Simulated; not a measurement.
# SrFeO3, a composed functional: a self-consistent calculation at fixed positions

Program: an electronic-structure code (development build), plane waves with its own PAW datasets. The cell is a known structure type with other elements put in, at an estimated volume. It was generated, and needn't be a real material.

## Input

Lengths are in Å, energies in eV and positions fractional. Keys for the starting density, mixing and convergence are left out.

```yaml
crystal:
  lattice:
    - [4.013549, 0.0, 0.0]
    - [0.0, 4.013549, 0.0]
    - [0.0, 0.0, 4.013549]
  atoms:
    - { symbol: Sr, position: [0.0, 0.0, 0.0] }
    - { symbol: Fe, position: [0.5, 0.5, 0.5], spin: 4.0 }
    - { symbol: O, position: [0.0, 0.0, 0.5] }
    - { symbol: O, position: [0.5, 0.0, 0.0] }
    - { symbol: O, position: [0.0, 0.5, 0.0] }
kpoints:
  mp_grid: { grid: [5, 5, 5], shift: [0, 0, 0] }
magnetization:
  spin_polarized: true
scf:
  occupations: { method: gaussian, width: 0.0155 }
hamiltonian:
  pseudopotentials: { kind: paw }
  xc: { preset: r2scan0, exx: 0.367 }
basis:
  ecutwfc: 500
```

## Result

- Free energy: -9732.9407 eV per cell, -1946.5881 eV per atom (its zero depends on the PAW datasets)
- Energy extrapolated to zero smearing: -9732.9407 eV per cell
- Valence electrons: 44
- k-points at the start of the run: 10
- Spin: collinear
- Total spin moment of the cell: about 6.0 μB

Electrons near each atom are the smooth valence density's integral over a sphere (radii in Å: Sr 1.40, Fe 1.40, O 0.95). The spheres may overlap, only waves up to 11 Å⁻¹ are summed, and the values aren't ionic charges. The spin moments are the program's own, from other spheres that don't overlap.

| Atom | Electrons | Spin moment, μB |
|---|---|---|
| Sr 1 | 9.46 | 0.28 |
| Fe 2 | 14.24 | 3.84 |
| O 3 | 5.67 | 0.60 |
| O 4 | 5.67 | 0.63 |
| O 5 | 5.68 | 0.59 |

Long-wave Fourier components of the smooth valence density, as its integral over the cell times exp(-iG·r), in electrons:

| h k l | d, Å | Re | Im |
|---|---|---|---|
| 0 0 1 | 4.013 | -1.12 | 0.00 |
| 0 1 0 | 4.013 | -1.23 | 0.00 |
| 1 0 0 | 4.013 | -1.10 | 0.00 |
| 0 1 1 | 2.838 | 10.9 | 0.00 |
| 0 1 -1 | 2.838 | 10.9 | 0.00 |
| 1 0 1 | 2.838 | 10.8 | 0.00 |
| 1 0 -1 | 2.838 | 10.8 | 0.00 |
| 1 1 0 | 2.838 | 10.9 | 0.00 |
| 1 -1 0 | 2.838 | 10.9 | 0.00 |
| 1 1 1 | 2.317 | -17.2 | 0.00 |
| 1 1 -1 | 2.317 | -17.2 | 0.00 |
| 1 -1 1 | 2.317 | -17.2 | 0.00 |
| 1 -1 -1 | 2.317 | -17.2 | 0.00 |
| 0 0 2 | 2.007 | 20.0 | 0.00 |

This state isn't known to be the ground state. A hybrid can settle in a wrong state on a partly filled d or f shell, so these values are doubtful.
